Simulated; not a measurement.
# Au2TaSc, a composed functional: a self-consistent calculation at fixed positions

Program: an electronic-structure code (development build), plane waves with its own PAW datasets. The cell is a known structure type with other elements put in, then strained and with its atoms displaced. It was generated, and needn't be a real material.

## Input

Lengths are in Å, energies in eV and positions fractional. Keys for the starting density, mixing and convergence are left out.

```yaml
crystal:
  lattice:
    - [-0.003829, 3.3087, 3.284636]
    - [2.983448, 0.109818, 3.17099]
    - [2.977446, 3.189051, 0.11582]
  atoms:
    - { symbol: Au, position: [0.240675, 0.252362, 0.250858] }
    - { symbol: Au, position: [0.750297, 0.755845, 0.782176] }
    - { symbol: Ta, position: [0.006704, 0.021303, 0.012444] }
    - { symbol: Sc, position: [0.536365, 0.50697, 0.496112] }
kpoints:
  mp_grid: { grid: [5, 5, 5], shift: [0.5, 0.5, 0.5] }
magnetization:
  spin_polarized: false
scf:
  occupations: { method: fermi_dirac }
  lower_state_search: "off"
hamiltonian:
  pseudopotentials: { kind: paw }
  xc:
    exchange: { pbe: { weight: 1.0, kappa: 1.206, mu: 0.1676 } }
    correlation: { pbe: { weight: 1.0, beta: 0.0813 } }
basis:
  ecutwfc: 420
```

## Result

- Free energy: -38098.6518 eV per cell, -9524.6629 eV per atom (its zero depends on the PAW datasets)
- Energy extrapolated to zero smearing: -38098.5961 eV per cell
- Valence electrons: 62
- k-points at the start of the run: 63
- Spin: not polarised

Electrons near each atom are the smooth valence density's integral over a sphere (radii in Å: Au 1.40, Ta 1.40, Sc 1.40). The spheres may overlap, only waves up to 11 Å⁻¹ are summed, and the values aren't ionic charges.

| Atom | Electrons |
|---|---|
| Au 1 | 18.38 |
| Au 2 | 18.39 |
| Ta 3 | 11.51 |
| Sc 4 | 10.22 |

Long-wave Fourier components of the smooth valence density, as its integral over the cell times exp(-iG·r), in electrons:

| h k l | d, Å | Re | Im |
|---|---|---|---|
| 1 0 0 | 3.676 | 1.63 | 1.39 |
| 1 1 1 | 3.670 | -3.17 | 0.18 |
| 0 1 0 | 3.513 | 0.75 | -0.74 |
| 0 0 1 | 3.503 | 3.08 | -1.06 |
| 1 0 1 | 3.188 | -10.7 | -0.39 |
| 1 1 0 | 3.164 | -11.1 | -3.14 |
| 0 1 1 | 2.982 | -10.2 | 1.50 |
| 2 1 1 | 2.331 | 26.1 | -4.86 |
| 1 -1 0 | 2.181 | 24.5 | 0.41 |
| 1 1 2 | 2.174 | 23.4 | -5.47 |
| 1 2 1 | 2.171 | 23.7 | -4.80 |
| 1 0 -1 | 2.169 | 24.1 | 1.12 |
| 0 1 -1 | 2.169 | 24.3 | 0.71 |
| 2 0 1 | 1.949 | -2.48 | 1.21 |

This state isn't known to be the ground state.
